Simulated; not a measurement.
# NAuI6Hf2, r2SCAN: a self-consistent calculation at fixed positions

Program: an electronic-structure code (development build), plane waves with its own PAW datasets. The cell is a crystal's, with a point defect. It was generated, and needn't be a real material.

## Input

Lengths are in Å, energies in eV and positions fractional. Keys for the starting density, mixing and convergence are left out.

```yaml
crystal:
  lattice:
    - [-0.13158, 7.553761, -0.097235]
    - [7.992808, -0.13158, -0.154575]
    - [4.043429, 3.782057, -5.927949]
  atoms:
    - { symbol: "N", position: [0.981001, 0.028694, 0.007167] }
    - { symbol: Au, position: [0.508454, 0.495477, 0.01352] }
    - { symbol: I, position: [0.237751, 0.247551, 0.029706] }
    - { symbol: I, position: [0.230365, 0.797355, 0.965057] }
    - { symbol: I, position: [0.785739, 0.789285, 0.952561] }
    - { symbol: I, position: [0.788584, 0.270599, 0.001018] }
    - { symbol: I, position: [0.660516, 0.687517, 0.621158] }
    - { symbol: I, position: [0.258263, 0.257016, 0.4413] }
    - { symbol: Hf, position: [0.737897, 0.233409, 0.509644] }
    - { symbol: Hf, position: [0.234095, 0.738624, 0.508359] }
kpoints:
  mp_grid: { grid: [3, 3, 3], shift: [0.0, 0.0, 0.5] }
magnetization:
  spin_polarized: false
scf:
  occupations: { method: fermi_dirac }
  lower_state_search: "off"
hamiltonian:
  pseudopotentials: { kind: paw }
  xc: r2scan
total_charge: -1
basis:
  ecutwfc: 500
```

## Result

- Free energy: -90160.7680 eV per cell, -9016.0768 eV per atom (its zero depends on the PAW datasets)
- Energy extrapolated to zero smearing: -90160.5288 eV per cell
- Valence electrons: 179
- k-points at the start of the run: 14
- Spin: not polarised

Electrons near each atom are the smooth valence density's integral over a sphere (radii in Å: N 1.02, Au 1.40, I 1.40, Hf 1.40). The spheres may overlap, only waves up to 11 Å⁻¹ are summed, and the values aren't ionic charges.

| Atom | Electrons |
|---|---|
| N 1 | 4.33 |
| Au 2 | 18.33 |
| I 3 | 15.08 |
| I 4 | 15.05 |
| I 5 | 15.07 |
| I 6 | 15.06 |
| I 7 | 15.30 |
| I 8 | 15.17 |
| Hf 9 | 23.44 |
| Hf 10 | 23.44 |

Long-wave Fourier components of the smooth valence density, as its integral over the cell times exp(-iG·r), in electrons:

| h k l | d, Å | Re | Im |
|---|---|---|---|
| 0 1 1 | 6.701 | -27.4 | 0.47 |
| 0 1 0 | 6.458 | -11.6 | -3.27 |
| 1 0 1 | 6.403 | -14.4 | 2.59 |
| 1 0 0 | 6.252 | -10.4 | -1.45 |
| 0 0 1 | 5.797 | 8.55 | 10.4 |
| 1 -1 0 | 5.583 | 5.54 | -0.73 |
| 1 1 1 | 5.393 | 3.23 | -1.83 |
| 1 1 2 | 4.041 | 36.8 | -1.14 |
| 1 -1 -1 | 4.038 | 38.5 | -3.16 |
| 1 -1 1 | 4.005 | 37.7 | -4.72 |
| 0 2 1 | 3.992 | 33.9 | 18.6 |
| 1 1 0 | 3.862 | 37.9 | -4.53 |
| 2 0 1 | 3.774 | 33.7 | 12.6 |
| 0 1 2 | 3.534 | -2.73 | -2.96 |

This state isn't known to be the ground state.
